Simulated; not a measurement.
# Zr, r2SCAN: a self-consistent calculation at fixed positions

Program: an electronic-structure code (development build), plane waves with its own PAW datasets. The system is an isolated atom, molecule or cluster in a periodic box.

## Input

Lengths are in Å, energies in eV and positions fractional. Keys for the starting density, mixing and convergence are left out.

```yaml
crystal:
  lattice:
    - [10.777368, 0.0, 0.0]
    - [0.0, 10.777368, 0.0]
    - [0.0, 0.0, 10.777368]
  atoms:
    - { symbol: Zr, position: [0.5, 0.5, 0.5], spin: 2.0 }
kpoints:
  mp_grid: { grid: [1, 1, 1], shift: [0.0, 0.0, 0.0] }
magnetization:
  spin_polarized: true
scf:
  occupations: { method: fermi_dirac }
hamiltonian:
  pseudopotentials: { kind: paw }
  xc: r2scan
basis:
  ecutwfc: 500
```

## Result

- Free energy: -4189.3515 eV per cell, -4189.3515 eV per atom (its zero depends on the PAW datasets)
- Energy extrapolated to zero smearing: -4189.3498 eV per cell
- Valence electrons: 12
- k-points at the start of the run: 1 (the crystal's symmetry wasn't imposed)
- Spin: collinear
- Total spin moment of the cell: about 4.0 μB

Electrons near each atom are the smooth valence density's integral over a sphere (radii in Å: Zr 1.40). The spheres may overlap, only waves up to 11 Å⁻¹ are summed, and the values aren't ionic charges. The spin moments are the program's own, from other spheres that don't overlap.

| Atom | Electrons | Spin moment, μB |
|---|---|---|
| Zr 1 | 10.00 | 3.99 |

Long-wave Fourier components of the smooth valence density, as its integral over the cell times exp(-iG·r), in electrons:

| h k l | d, Å | Re | Im |
|---|---|---|---|
| 0 0 1 | 10.777 | -11.2 | 0.00 |
| 0 1 0 | 10.777 | -11.2 | 0.00 |
| 1 0 0 | 10.777 | -11.2 | 0.00 |
| 0 1 1 | 7.621 | 10.5 | 0.00 |
| 0 1 -1 | 7.621 | 10.5 | 0.00 |
| 1 0 1 | 7.621 | 10.5 | 0.00 |
| 1 0 -1 | 7.621 | 10.5 | 0.00 |
| 1 1 0 | 7.621 | 10.5 | 0.00 |
| 1 -1 0 | 7.621 | 10.5 | 0.00 |
| 1 1 1 | 6.222 | -9.87 | 0.00 |
| 1 1 -1 | 6.222 | -9.83 | 0.00 |
| 1 -1 1 | 6.222 | -9.83 | 0.00 |
| 1 -1 -1 | 6.222 | -9.83 | 0.00 |
| 0 0 2 | 5.389 | 9.32 | 0.00 |

This state isn't known to be the ground state.
